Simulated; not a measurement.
# As2I6, PBE: a self-consistent calculation at fixed positions

Program: an electronic-structure code (development build), plane waves with its own PAW datasets. The cell is a known structure type with other elements put in, then strained and with its atoms displaced. It was generated, and needn't be a real material.

## Input

Lengths are in Å, energies in eV and positions fractional. Keys for the starting density, mixing and convergence are left out.

```yaml
crystal:
  lattice:
    - [3.847381, 6.568253, 0.023876]
    - [-3.771566, 6.524481, -0.011679]
    - [0.007844, -4.357686, 6.980593]
  atoms:
    - { symbol: As, position: [0.178662, 0.183033, 0.543456] }
    - { symbol: As, position: [0.808005, 0.821124, 0.4511] }
    - { symbol: I, position: [0.421859, 0.073282, 0.235115] }
    - { symbol: I, position: [0.734285, 0.432598, 0.247379] }
    - { symbol: I, position: [0.078147, 0.742511, 0.237447] }
    - { symbol: I, position: [0.581499, 0.928463, 0.760224] }
    - { symbol: I, position: [0.261003, 0.573304, 0.757667] }
    - { symbol: I, position: [0.918669, 0.259021, 0.751797] }
kpoints:
  mp_grid: { grid: [3, 3, 3], shift: [0.5, 0.0, 0.0] }
magnetization:
  spin_polarized: false
scf:
  occupations: { method: fermi_dirac, width: 0.0195 }
  lower_state_search: "off"
hamiltonian:
  pseudopotentials: { kind: paw }
  xc: pbe
basis:
  ecutwfc: 420
```

## Result

- Free energy: -54790.5484 eV per cell, -6848.8185 eV per atom (its zero depends on the PAW datasets)
- Energy extrapolated to zero smearing: -54790.5484 eV per cell
- Valence electrons: 132
- k-points at the start of the run: 14
- Spin: not polarised

Electrons near each atom are the smooth valence density's integral over a sphere (radii in Å: As 1.40, I 1.40). The spheres may overlap, only waves up to 11 Å⁻¹ are summed, and the values aren't ionic charges.

| Atom | Electrons |
|---|---|
| As 1 | 13.45 |
| As 2 | 13.46 |
| I 3 | 14.98 |
| I 4 | 14.98 |
| I 5 | 14.98 |
| I 6 | 14.97 |
| I 7 | 14.98 |
| I 8 | 14.98 |

Long-wave Fourier components of the smooth valence density, as its integral over the cell times exp(-iG·r), in electrons:

| h k l | d, Å | Re | Im |
|---|---|---|---|
| 0 0 1 | 6.984 | -21.3 | -0.38 |
| 1 0 0 | 6.327 | 7.99 | 0.92 |
| 1 1 -1 | 6.245 | 10.3 | 1.23 |
| 0 1 0 | 6.241 | 9.40 | 0.24 |
| 0 1 -1 | 5.573 | -19.7 | 1.31 |
| 1 0 -1 | 5.572 | -18.4 | -1.92 |
| 1 1 0 | 5.556 | -18.9 | 0.00 |
| 1 0 1 | 4.126 | -2.47 | -0.73 |
| 1 1 -2 | 4.086 | -2.49 | -0.63 |
| 0 1 1 | 4.077 | 1.07 | 1.00 |
| 1 -1 0 | 3.809 | -12.4 | 0.84 |
| 2 1 -1 | 3.806 | -14.6 | 1.54 |
| 1 2 -1 | 3.768 | -13.1 | 0.79 |
| 0 1 -2 | 3.542 | 19.9 | 0.13 |

This state isn't known to be the ground state.
